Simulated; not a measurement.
# Sb4Ag2Pr2, PBE: a self-consistent calculation at fixed positions

Program: an electronic-structure code (development build), plane waves with its own PAW datasets. The cell is a known structure type with other elements put in, then strained and with its atoms displaced. It was generated, and needn't be a real material.

## Input

Lengths are in Å, energies in eV and positions fractional. Keys for the starting density, mixing and convergence are left out.

```yaml
crystal:
  lattice:
    - [4.334473, -0.007707, 0.13551]
    - [-0.007707, 4.370652, 0.030809]
    - [0.332929, 0.075695, 10.670796]
  atoms:
    - { symbol: Sb, position: [0.774222, 0.279861, 0.003045] }
    - { symbol: Sb, position: [0.263602, 0.757709, 0.000403] }
    - { symbol: Ag, position: [0.734873, 0.246873, 0.499764] }
    - { symbol: Ag, position: [0.278145, 0.748479, 0.519785] }
    - { symbol: Sb, position: [0.276864, 0.212303, 0.651497] }
    - { symbol: Sb, position: [0.707957, 0.769893, 0.336605] }
    - { symbol: Pr, position: [0.238406, 0.20562, 0.232027] }
    - { symbol: Pr, position: [0.755219, 0.700158, 0.76485] }
kpoints:
  mp_grid: { grid: [4, 4, 2], shift: [0.0, 0.5, 0.0] }
magnetization:
  spin_polarized: false
scf:
  occupations: { method: fermi_dirac }
  lower_state_search: "off"
hamiltonian:
  pseudopotentials: { kind: paw }
  xc: pbe
basis:
  ecutwfc: 420
```

## Result

- Free energy: -54991.1550 eV per cell, -6873.8944 eV per atom (its zero depends on the PAW datasets)
- Energy extrapolated to zero smearing: -54990.6969 eV per cell
- Valence electrons: 124
- k-points at the start of the run: 16
- Spin: not polarised

Electrons near each atom are the smooth valence density's integral over a sphere (radii in Å: Sb 1.40, Ag 1.40, Pr 1.40). The spheres may overlap, only waves up to 11 Å⁻¹ are summed, and the values aren't ionic charges.

| Atom | Electrons |
|---|---|
| Sb 1 | 13.15 |
| Sb 2 | 13.15 |
| Ag 3 | 18.25 |
| Ag 4 | 18.31 |
| Sb 5 | 13.41 |
| Sb 6 | 13.27 |
| Pr 7 | 10.43 |
| Pr 8 | 10.41 |

Long-wave Fourier components of the smooth valence density, as its integral over the cell times exp(-iG·r), in electrons:

| h k l | d, Å | Re | Im |
|---|---|---|---|
| 0 0 1 | 10.654 | -21.1 | 1.36 |
| 0 0 2 | 5.327 | 28.6 | -5.65 |
| 0 1 0 | 4.370 | 2.43 | 0.34 |
| 1 0 0 | 4.328 | -7.42 | -0.13 |
| 1 0 1 | 4.100 | 11.7 | 0.54 |
| 0 1 1 | 4.064 | -2.83 | -3.01 |
| 0 1 -1 | 4.023 | -4.91 | 4.32 |
| 1 0 -1 | 3.925 | 2.84 | -0.03 |
| 0 0 3 | 3.551 | 8.47 | 6.55 |
| 1 0 2 | 3.467 | -25.6 | -1.07 |
| 0 1 2 | 3.403 | -19.5 | -3.44 |
| 0 1 -2 | 3.355 | 14.6 | 0.14 |
| 1 0 -2 | 3.261 | 20.6 | -0.53 |
| 1 -1 0 | 3.082 | -15.9 | -1.89 |

This state isn't known to be the ground state.
